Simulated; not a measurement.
# SnAu2Mg2, a composed functional: a self-consistent calculation at fixed positions

Program: an electronic-structure code (development build), plane waves with its own PAW datasets. The cell is a crystal's, with a point defect. It was generated, and needn't be a real material.

## Input

Lengths are in Å, energies in eV and positions fractional. Keys for the starting density, mixing and convergence are left out.

```yaml
crystal:
  lattice:
    - [-3.244728, -0.00464, 3.235997]
    - [3.307059, -0.003942, 3.298329]
    - [0.000698, 6.551168, -0.008582]
  atoms:
    - { symbol: Sn, position: [0.503798, 0.482732, 0.496664] }
    - { symbol: Au, position: [0.01199, 0.500936, 0.259616] }
    - { symbol: Au, position: [0.495281, 0.002811, 0.750118] }
    - { symbol: Mg, position: [0.001944, 0.004652, 0.496321] }
    - { symbol: Mg, position: [0.512847, 0.486561, 0.994325] }
kpoints:
  mp_grid: { grid: [2, 2, 2], shift: [0, 0, 0] }
magnetization:
  spin_polarized: false
scf:
  occupations: { method: methfessel_paxton, width: 0.0492 }
hamiltonian:
  pseudopotentials: { kind: paw }
  xc:
    exchange: pbe
    correlation: pbe
    exx: { coeff: 0.253, omega: 0.19 }
basis:
  ecutwfc: 420
```

## Result

The hybrid ran on the mesh above. Its free energy and density were then corrected to a 4×4×3 mesh, by adding the change that a PBE run showed between the two meshes.

- Free energy: -36181.7345 eV per cell, -7236.3469 eV per atom (its zero depends on the PAW datasets)
- Valence electrons: 72
- k-points at the start of the run: 8
- Spin: not polarised

Electrons near each atom are the smooth valence density's integral over a sphere (radii in Å: Sn 1.40, Au 1.40, Mg 1.40). The spheres may overlap, only waves up to 11 Å⁻¹ are summed, and the values aren't ionic charges.

| Atom | Electrons |
|---|---|
| Sn 1 | 12.20 |
| Au 2 | 17.90 |
| Au 3 | 17.87 |
| Mg 4 | 8.84 |
| Mg 5 | 8.79 |

Long-wave Fourier components of the smooth valence density, as its integral over the cell times exp(-iG·r), in electrons:

| h k l | d, Å | Re | Im |
|---|---|---|---|
| 0 0 1 | 6.551 | -13.2 | -0.10 |
| 0 1 0 | 4.671 | -10.7 | -2.30 |
| 1 0 0 | 4.582 | -10.7 | -0.80 |
| 0 1 -1 | 3.806 | -5.27 | -27.0 |
| 0 1 1 | 3.800 | -4.60 | 28.2 |
| 1 0 -1 | 3.759 | -5.93 | 28.4 |
| 1 0 1 | 3.752 | -7.22 | -27.3 |
| 0 0 2 | 3.276 | -1.82 | 2.75 |
| 1 -1 0 | 3.275 | -2.03 | -1.96 |
| 1 1 0 | 3.267 | -1.88 | 1.33 |
| 1 -1 -1 | 2.930 | -8.60 | -0.15 |
| 1 -1 1 | 2.929 | -5.84 | -0.39 |
| 1 1 -1 | 2.926 | -8.19 | -0.26 |
| 1 1 1 | 2.920 | -6.09 | -0.54 |

This state isn't known to be the ground state.
